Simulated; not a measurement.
# Rb4O12N4, PBE: a self-consistent calculation at fixed positions

Program: an electronic-structure code (development build), plane waves with its own PAW datasets. The cell is a slab in vacuum. It was generated, and needn't be a real material.

## Input

Lengths are in Å, energies in eV and positions fractional. Keys for the starting density, mixing and convergence are left out.

```yaml
crystal:
  lattice:
    - [5.325815, 0.0, 0.0]
    - [0.278878, -5.717902, 0.0]
    - [0.0, 0.0, 21.194684]
  atoms:
    - { symbol: Rb, position: [0.530928, 0.017204, 0.019653] }
    - { symbol: Rb, position: [0.574837, 0.073494, 0.248521] }
    - { symbol: Rb, position: [0.039397, 0.543122, 0.198091] }
    - { symbol: Rb, position: [0.122637, 0.577932, 0.419878] }
    - { symbol: O, position: [0.062947, 0.020015, 0.167927] }
    - { symbol: O, position: [0.102423, 0.064484, 0.390726] }
    - { symbol: O, position: [0.532676, 0.522677, 0.049377] }
    - { symbol: O, position: [0.586087, 0.556348, 0.273649] }
    - { symbol: O, position: [0.011238, 0.201214, 0.077946] }
    - { symbol: O, position: [0.083814, 0.238629, 0.313543] }
    - { symbol: O, position: [0.032697, 0.823555, 0.082886] }
    - { symbol: O, position: [0.098595, 0.882671, 0.299619] }
    - { symbol: O, position: [0.550183, 0.711989, 0.14534] }
    - { symbol: O, position: [0.582804, 0.746007, 0.361538] }
    - { symbol: O, position: [0.521874, 0.321185, 0.135114] }
    - { symbol: O, position: [0.582366, 0.37455, 0.368861] }
    - { symbol: "N", position: [0.049168, 0.021999, 0.109378] }
    - { symbol: "N", position: [0.109496, 0.042492, 0.332479] }
    - { symbol: "N", position: [0.50488, 0.52091, 0.115517] }
    - { symbol: "N", position: [0.595999, 0.549914, 0.325628] }
kpoints:
  mp_grid: { grid: [4, 3, 1], shift: [0.5, 0.0, 0.0] }
magnetization:
  spin_polarized: false
scf:
  occupations: { method: fermi_dirac }
  lower_state_search: "off"
hamiltonian:
  pseudopotentials: { kind: paw }
  xc: pbe
basis:
  ecutwfc: 420
```

## Result

- Free energy: -21399.4630 eV per cell, -1069.9731 eV per atom (its zero depends on the PAW datasets)
- Energy extrapolated to zero smearing: -21399.4619 eV per cell
- Valence electrons: 128
- k-points at the start of the run: 6
- Spin: not polarised

Electrons near each atom are the smooth valence density's integral over a sphere (radii in Å: Rb 1.40, O 0.95, N 1.02). The spheres may overlap, only waves up to 11 Å⁻¹ are summed, and the values aren't ionic charges.

| Atom | Electrons |
|---|---|
| Rb 1 | 7.45 |
| Rb 2 | 7.48 |
| Rb 3 | 7.48 |
| Rb 4 | 7.46 |
| O 5 | 6.01 |
| O 6 | 6.03 |
| O 7 | 5.68 |
| O 8 | 6.34 |
| O 9 | 6.01 |
| O 10 | 6.18 |
| O 11 | 5.93 |
| O 12 | 6.23 |
| O 13 | 5.86 |
| O 14 | 5.79 |
| O 15 | 6.04 |
| O 16 | 5.75 |
| N 17 | 6.81 |
| N 18 | 7.46 |
| N 19 | 6.31 |
| N 20 | 6.78 |

Long-wave Fourier components of the smooth valence density, as its integral over the cell times exp(-iG·r), in electrons:

| h k l | d, Å | Re | Im |
|---|---|---|---|
| 0 0 1 | 21.195 | 15.8 | -89.6 |
| 0 0 2 | 10.597 | -15.0 | -4.72 |
| 0 0 3 | 7.065 | 17.4 | -28.1 |
| 0 1 0 | 5.718 | 1.15 | 1.11 |
| 0 1 1 | 5.521 | 7.26 | -0.82 |
| 0 1 -1 | 5.521 | 5.79 | -1.99 |
| 1 0 0 | 5.319 | -2.32 | -4.42 |
| 0 0 4 | 5.299 | -24.8 | -20.8 |
| 1 0 1 | 5.160 | -10.7 | 4.26 |
| 1 0 -1 | 5.160 | -5.38 | 5.56 |
| 0 1 2 | 5.032 | 1.03 | -1.59 |
| 0 1 -2 | 5.032 | 1.03 | 1.87 |
| 1 0 2 | 4.754 | 1.23 | -0.46 |
| 1 0 -2 | 4.754 | -5.01 | -3.19 |

This state isn't known to be the ground state.
